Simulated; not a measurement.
# Li3Au, PBEsol: a self-consistent calculation at fixed positions

Program: an electronic-structure code (development build), plane waves with its own PAW datasets. The cell matches entry 1510223 of the Crystallography Open Database, at 1.027 times its volume per atom.

## Input

Lengths are in Å, energies in eV and positions fractional. Keys for the starting density, mixing and convergence are left out.

```yaml
crystal:
  lattice:
    - [0.0, 3.17877574, 3.17877574]
    - [3.17877574, 0.0, 3.17877574]
    - [3.17877574, 3.17877574, 0.0]
  atoms:
    - { symbol: Li, position: [0.25, 0.25, 0.25] }
    - { symbol: Li, position: [0.75, 0.75, 0.75] }
    - { symbol: Li, position: [0.5, 0.5, 0.5] }
    - { symbol: Au, position: [0.0, 0.0, 0.0] }
kpoints:
  mp_grid: { grid: [5, 5, 5], shift: [0.0, 0.0, 0.0] }
magnetization:
  spin_polarized: false
scf:
  occupations: { method: fermi_dirac, width: 0.0216 }
  lower_state_search: "off"
hamiltonian:
  pseudopotentials: { kind: paw }
  xc: pbesol
basis:
  ecutwfc: 420
```

## Result

- Free energy: -13617.5575 eV per cell, -3404.3894 eV per atom (its zero depends on the PAW datasets)
- Energy extrapolated to zero smearing: -13617.5547 eV per cell
- Valence electrons: 28
- k-points at the start of the run: 10
- Spin: not polarised

Electrons near each atom are the smooth valence density's integral over a sphere (radii in Å: Li 1.40, Au 1.40). The spheres may overlap, only waves up to 11 Å⁻¹ are summed, and the values aren't ionic charges.

| Atom | Electrons |
|---|---|
| Li 1 | 2.78 |
| Li 2 | 2.78 |
| Li 3 | 2.59 |
| Au 4 | 17.81 |

Long-wave Fourier components of the smooth valence density, as its integral over the cell times exp(-iG·r), in electrons:

| h k l | d, Å | Re | Im |
|---|---|---|---|
| 0 0 1 | 3.671 | 11.6 | 0.00 |
| 0 1 0 | 3.671 | 11.6 | 0.00 |
| 1 0 0 | 3.671 | 11.6 | 0.00 |
| 1 1 1 | 3.671 | 11.6 | 0.00 |
| 0 1 1 | 3.179 | 10.3 | 0.00 |
| 1 0 1 | 3.179 | 10.3 | 0.00 |
| 1 1 0 | 3.179 | 10.3 | 0.00 |
| 0 1 -1 | 2.248 | 13.1 | 0.00 |
| 1 0 -1 | 2.248 | 13.1 | 0.00 |
| 1 1 2 | 2.248 | 13.1 | 0.00 |
| 1 2 1 | 2.248 | 13.1 | 0.00 |
| 1 -1 0 | 2.248 | 13.1 | 0.00 |
| 2 1 1 | 2.248 | 13.1 | 0.00 |
| 0 1 2 | 1.917 | 5.05 | 0.00 |

This state isn't known to be the ground state.
